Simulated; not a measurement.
# F18Cd3Ti3, a composed functional: a self-consistent calculation at fixed positions

Program: an electronic-structure code (development build), plane waves with its own PAW datasets. The cell is a slab in vacuum. It was generated, and needn't be a real material.

## Input

Lengths are in Å, energies in eV and positions fractional. Keys for the starting density, mixing and convergence are left out.

```yaml
crystal:
  lattice:
    - [5.739831, 0.0, 0.0]
    - [-2.80353, -4.776303, 0.0]
    - [0.0, 0.0, 29.19996539]
  atoms:
    - { symbol: F, position: [0.199947, 0.071538, 0.29109624] }
    - { symbol: F, position: [0.888382, 0.465069, 0.43685873] }
    - { symbol: F, position: [0.596728, 0.856248, 0.58614374] }
    - { symbol: F, position: [0.016178, 0.055546, 0.377759] }
    - { symbol: F, position: [0.702927, 0.451245, 0.52710355] }
    - { symbol: F, position: [0.39714, 0.832397, 0.67486921] }
    - { symbol: F, position: [0.111598, 0.530219, 0.32837494] }
    - { symbol: F, position: [0.820667, 0.910493, 0.47698831] }
    - { symbol: F, position: [0.519355, 0.315765, 0.62152241] }
    - { symbol: F, position: [0.641813, 0.164618, 0.35292694] }
    - { symbol: F, position: [0.334626, 0.553984, 0.50288946] }
    - { symbol: F, position: [0.041115, 0.944841, 0.64646683] }
    - { symbol: F, position: [0.516354, 0.563733, 0.41140702] }
    - { symbol: F, position: [0.225369, 0.976943, 0.56020151] }
    - { symbol: F, position: [0.925065, 0.35911, 0.70890377] }
    - { symbol: F, position: [0.713198, 0.720378, 0.31615385] }
    - { symbol: F, position: [0.426272, 0.112596, 0.46285546] }
    - { symbol: F, position: [0.113783, 0.502494, 0.61368498] }
    - { symbol: Cd, position: [0.905008, 0.112477, 0.32251469] }
    - { symbol: Cd, position: [0.622752, 0.521169, 0.46949383] }
    - { symbol: Cd, position: [0.307986, 0.896374, 0.61757309] }
    - { symbol: Ti, position: [0.26821, 0.810817, 0.39430756], spin: 1.0 }
    - { symbol: Ti, position: [0.964542, 0.198548, 0.54590347], spin: 1.0 }
    - { symbol: Ti, position: [0.670996, 0.599186, 0.69050045], spin: 1.0 }
kpoints:
  mp_grid: { grid: [4, 4, 1], shift: [0.0, 0.5, 0.0] }
magnetization:
  spin_polarized: true
scf:
  occupations: { method: fermi_dirac, width: 0.02 }
hamiltonian:
  pseudopotentials: { kind: paw }
  xc:
    exchange: { pbe: { weight: 1.0, kappa: 0.45, mu: 0.1905 } }
    correlation: { pbe: { weight: 1.0, beta: 0.0753 } }
efield:
  axis: 3
  dipole_correction: true
basis:
  ecutwfc: 420
```

## Result

- Free energy: -46548.4754 eV per cell, -1939.5198 eV per atom (its zero depends on the PAW datasets)
- Energy extrapolated to zero smearing: -46548.4676 eV per cell
- Valence electrons: 222
- k-points at the start of the run: 8
- Spin: collinear

Electrons near each atom are the smooth valence density's integral over a sphere (radii in Å: F 0.96, Cd 1.40, Ti 1.40). The spheres may overlap, only waves up to 11 Å⁻¹ are summed, and the values aren't ionic charges. The spin moments are the program's own, from other spheres that don't overlap.

| Atom | Electrons | Spin moment, μB |
|---|---|---|
| F 1 | 6.54 | 0.27 |
| F 2 | 6.66 | -0.06 |
| F 3 | 6.64 | -0.06 |
| F 4 | 6.74 | -0.04 |
| F 5 | 6.70 | -0.14 |
| F 6 | 6.72 | -0.11 |
| F 7 | 6.61 | 0.02 |
| F 8 | 6.69 | -0.10 |
| F 9 | 6.63 | -0.09 |
| F 10 | 6.66 | 0.03 |
| F 11 | 6.64 | -0.07 |
| F 12 | 6.70 | -0.07 |
| F 13 | 6.68 | -0.13 |
| F 14 | 6.69 | -0.12 |
| F 15 | 6.54 | -0.07 |
| F 16 | 6.62 | 0.23 |
| F 17 | 6.64 | -0.10 |
| F 18 | 6.69 | -0.08 |
| Cd 19 | 19.79 | 0.15 |
| Cd 20 | 20.20 | -0.27 |
| Cd 21 | 20.27 | -0.23 |
| Ti 22 | 9.95 | 0.60 |
| Ti 23 | 9.99 | 0.69 |
| Ti 24 | 10.07 | 1.18 |

Long-wave Fourier components of the smooth valence density, as the integral over the cell of the density times exp(-iG·r), in electrons:

| h k l | d, Å | Re | Im |
|---|---|---|---|
| 0 0 1 | 29.200 | -157 | -4.48 |
| 0 0 2 | 14.600 | 27.6 | 1.40 |
| 0 0 3 | 9.733 | 48.1 | 6.38 |
| 0 0 4 | 7.300 | -29.6 | -7.02 |
| 0 0 5 | 5.840 | -20.9 | -7.02 |
| 1 0 0 | 4.950 | -1.23 | 6.40 |
| 1 -1 0 | 4.890 | 3.64 | -4.84 |
| 1 0 1 | 4.880 | 22.7 | -20.3 |
| 1 0 -1 | 4.880 | -2.79 | 12.8 |
| 0 0 6 | 4.867 | 31.9 | 27.8 |
| 1 -1 1 | 4.823 | 11.7 | -9.11 |
| 1 -1 -1 | 4.823 | -19.2 | 26.2 |
| 0 1 0 | 4.776 | 8.12 | 7.10 |
| 0 1 1 | 4.714 | -15.2 | -15.2 |

This state isn't known to be the ground state.
